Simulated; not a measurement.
# SnYbNi2, PBE0: a self-consistent calculation at fixed positions

Program: an electronic-structure code (development build), plane waves with its own PAW datasets. The cell matches entry 1522917 of the Crystallography Open Database, at 1.038 times its volume per atom.

## Input

Lengths are in Å, energies in eV and positions fractional. Keys for the starting density, mixing and convergence are left out.

```yaml
crystal:
  lattice:
    - [0.0, 3.21695694, 3.21695694]
    - [3.21695694, 0.0, 3.21695694]
    - [3.21695694, 3.21695694, 0.0]
  atoms:
    - { symbol: Sn, position: [0.0, 0.0, 0.0] }
    - { symbol: Yb, position: [0.5, 0.5, 0.5], spin: 1.0 }
    - { symbol: Ni, position: [0.25, 0.25, 0.25], spin: 2.0 }
    - { symbol: Ni, position: [0.75, 0.75, 0.75], spin: 2.0 }
kpoints:
  mp_grid: { grid: [5, 5, 5], shift: [0, 0, 0] }
magnetization:
  spin_polarized: true
scf:
  occupations: { method: fermi_dirac }
hamiltonian:
  pseudopotentials: { kind: paw }
  xc: pbe0
basis:
  ecutwfc: 420
```

## Result

- Free energy: -31496.4841 eV per cell, -7874.1210 eV per atom (its zero depends on the PAW datasets)
- Energy extrapolated to zero smearing: -31496.4783 eV per cell
- Valence electrons: 74
- k-points at the start of the run: 10
- Spin: collinear
- Total spin moment of the cell: about 2.2 μB

Electrons near each atom are the smooth valence density's integral over a sphere (radii in Å: Sn 1.40, Yb 1.40, Ni 1.38). The spheres may overlap, only waves up to 11 Å⁻¹ are summed, and the values aren't ionic charges. The spin moments are the program's own, from other spheres that don't overlap.

| Atom | Electrons | Spin moment, μB |
|---|---|---|
| Sn 1 | 12.40 | 0.04 |
| Yb 2 | 22.05 | 0.90 |
| Ni 3 | 17.60 | 0.74 |
| Ni 4 | 17.60 | 0.74 |

Long-wave Fourier components of the smooth valence density, as its integral over the cell times exp(-iG·r), in electrons:

| h k l | d, Å | Re | Im |
|---|---|---|---|
| 0 0 1 | 3.715 | -8.60 | 0.00 |
| 0 1 0 | 3.715 | -8.60 | 0.00 |
| 1 0 0 | 3.715 | -8.60 | 0.00 |
| 1 1 1 | 3.715 | -8.60 | 0.00 |
| 0 1 1 | 3.217 | -2.59 | 0.00 |
| 1 0 1 | 3.217 | -2.65 | 0.00 |
| 1 1 0 | 3.217 | -2.65 | 0.00 |
| 0 1 -1 | 2.275 | 42.6 | 0.00 |
| 1 0 -1 | 2.275 | 42.5 | 0.00 |
| 1 1 2 | 2.275 | 42.5 | 0.00 |
| 1 -1 0 | 2.275 | 42.5 | 0.00 |
| 1 2 1 | 2.275 | 42.5 | 0.00 |
| 2 1 1 | 2.275 | 42.6 | 0.00 |
| 0 1 2 | 1.940 | -6.35 | 0.00 |

This state isn't known to be the ground state.
